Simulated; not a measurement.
# CuO2Ca2Cl2, r2SCAN: a self-consistent calculation at fixed positions

Program: an electronic-structure code (development build), plane waves with its own PAW datasets. The cell matches entry 2002174 of the Crystallography Open Database, at 1.046 times its volume per atom.

## Input

Lengths are in Å, energies in eV and positions fractional. Keys for the starting density, mixing and convergence are left out.

```yaml
crystal:
  lattice:
    - [0.0, 3.92397, 0.0]
    - [3.92397, 0.0, 0.0]
    - [1.961985, 1.961985, -7.599775]
  atoms:
    - { symbol: Cu, position: [0.0, 0.0, 0.0] }
    - { symbol: O, position: [0.5, 0.0, 0.0] }
    - { symbol: O, position: [0.0, 0.5, 0.0] }
    - { symbol: Ca, position: [0.3957, 0.3957, 0.2086] }
    - { symbol: Ca, position: [0.6043, 0.6043, 0.7914] }
    - { symbol: Cl, position: [0.1826, 0.1826, 0.6348] }
    - { symbol: Cl, position: [0.8174, 0.8174, 0.3652] }
kpoints:
  mp_grid: { grid: [5, 5, 3], shift: [0.0, 0.0, 0.5] }
magnetization:
  spin_polarized: false
scf:
  occupations: { method: fermi_dirac }
  lower_state_search: "off"
hamiltonian:
  pseudopotentials: { kind: paw }
  xc: r2scan
basis:
  ecutwfc: 500
```

## Result

- Free energy: -13589.8022 eV per cell, -1941.4003 eV per atom (its zero depends on the PAW datasets)
- Energy extrapolated to zero smearing: -13589.7930 eV per cell
- Valence electrons: 65
- k-points at the start of the run: 24
- Spin: not polarised

Electrons near each atom are the smooth valence density's integral over a sphere (radii in Å: Cu 1.40, O 0.95, Ca 1.40, Cl 1.28). The spheres may overlap, only waves up to 11 Å⁻¹ are summed, and the values aren't ionic charges.

| Atom | Electrons |
|---|---|
| Cu 1 | 19.08 |
| O 2 | 5.70 |
| O 3 | 5.70 |
| Ca 4 | 8.40 |
| Ca 5 | 8.40 |
| Cl 6 | 6.26 |
| Cl 7 | 6.26 |

Long-wave Fourier components of the smooth valence density, as its integral over the cell times exp(-iG·r), in electrons:

| h k l | d, Å | Re | Im |
|---|---|---|---|
| 0 0 1 | 7.600 | 25.8 | 0.00 |
| 0 0 2 | 3.800 | 13.5 | 0.00 |
| 0 1 0 | 3.799 | 9.11 | 0.00 |
| 0 1 1 | 3.799 | 9.11 | 0.00 |
| 1 0 0 | 3.799 | 9.11 | 0.00 |
| 1 0 1 | 3.799 | 9.11 | 0.00 |
| 0 1 2 | 3.102 | 11.9 | 0.00 |
| 0 1 -1 | 3.102 | 11.9 | 0.00 |
| 1 0 2 | 3.102 | 11.9 | 0.00 |
| 1 0 -1 | 3.102 | 11.9 | 0.00 |
| 1 1 1 | 2.775 | 22.1 | 0.00 |
| 1 -1 0 | 2.775 | 22.1 | 0.00 |
| 1 1 0 | 2.606 | 4.23 | 0.00 |
| 1 1 2 | 2.606 | 4.23 | 0.00 |

This state isn't known to be the ground state.
